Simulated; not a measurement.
# Sb8Ti4, PBE: a self-consistent calculation at fixed positions

Program: an electronic-structure code (development build), plane waves with its own PAW datasets. The cell is a slab in vacuum. It was generated, and needn't be a real material.

## Input

Lengths are in Å, energies in eV and positions fractional. Keys for the starting density, mixing and convergence are left out.

```yaml
crystal:
  lattice:
    - [9.475711, 0.0, 0.0]
    - [-0.035421, -10.445702, 0.0]
    - [0.0, 0.0, 19.03859194]
  atoms:
    - { symbol: Sb, position: [0.999043, 0.131099, 0.46550367] }
    - { symbol: Sb, position: [0.48317, 0.121037, 0.45971637] }
    - { symbol: Sb, position: [0.256195, 0.974665, 0.46292644] }
    - { symbol: Sb, position: [0.745411, 0.044851, 0.53496339] }
    - { symbol: Sb, position: [0.235101, 0.211807, 0.53911094] }
    - { symbol: Sb, position: [0.73685, 0.285785, 0.46293116] }
    - { symbol: Sb, position: [0.253391, 0.695109, 0.53621628] }
    - { symbol: Sb, position: [0.743379, 0.549872, 0.55353841] }
    - { symbol: Ti, position: [0.061467, 0.485399, 0.44646159] }
    - { symbol: Ti, position: [0.535159, 0.779557, 0.45797014] }
    - { symbol: Ti, position: [0.423973, 0.47133, 0.46472188] }
    - { symbol: Ti, position: [0.948666, 0.775862, 0.4654821] }
kpoints:
  mp_grid: { grid: [2, 2, 1], shift: [0.5, 0.5, 0.0] }
magnetization:
  spin_polarized: false
scf:
  occupations: { method: fermi_dirac, width: 0.0188 }
  lower_state_search: "off"
hamiltonian:
  pseudopotentials: { kind: paw }
  xc: pbe
efield:
  axis: 3
  dipole_correction: true
  amplitude: -0.029
basis:
  ecutwfc: 420
```

## Result

- Free energy: -61858.7676 eV per cell, -5154.8973 eV per atom (its zero depends on the PAW datasets)
- Energy extrapolated to zero smearing: -61858.7554 eV per cell
- Valence electrons: 168
- k-points at the start of the run: 2
- Spin: not polarised

Electrons near each atom are the smooth valence density's integral over a sphere (radii in Å: Sb 1.40, Ti 1.40). The spheres may overlap, only waves up to 11 Å⁻¹ are summed, and the values aren't ionic charges.

| Atom | Electrons |
|---|---|
| Sb 1 | 13.10 |
| Sb 2 | 13.13 |
| Sb 3 | 13.13 |
| Sb 4 | 13.01 |
| Sb 5 | 13.04 |
| Sb 6 | 13.02 |
| Sb 7 | 12.93 |
| Sb 8 | 12.85 |
| Ti 9 | 10.32 |
| Ti 10 | 10.33 |
| Ti 11 | 10.33 |
| Ti 12 | 10.32 |

Long-wave Fourier components of the smooth valence density, as its integral over the cell times exp(-iG·r), in electrons:

| h k l | d, Å | Re | Im |
|---|---|---|---|
| 0 0 1 | 19.039 | -160 | -10.7 |
| 0 1 0 | 10.446 | 10.9 | -12.5 |
| 0 0 2 | 9.519 | 138 | 19.8 |
| 1 0 0 | 9.476 | -1.49 | -4.78 |
| 0 1 1 | 9.158 | -14.2 | 8.37 |
| 0 1 -1 | 9.158 | -8.02 | 15.7 |
| 1 0 1 | 8.483 | -1.08 | 4.97 |
| 1 0 -1 | 8.483 | 4.07 | 4.64 |
| 0 1 2 | 7.036 | 17.2 | -4.05 |
| 0 1 -2 | 7.036 | 5.90 | -17.4 |
| 1 -1 0 | 7.030 | -7.73 | -5.28 |
| 1 1 0 | 7.006 | 5.66 | -6.51 |
| 1 0 2 | 6.716 | 3.00 | -5.25 |
| 1 0 -2 | 6.716 | -6.00 | -4.46 |

This state isn't known to be the ground state.
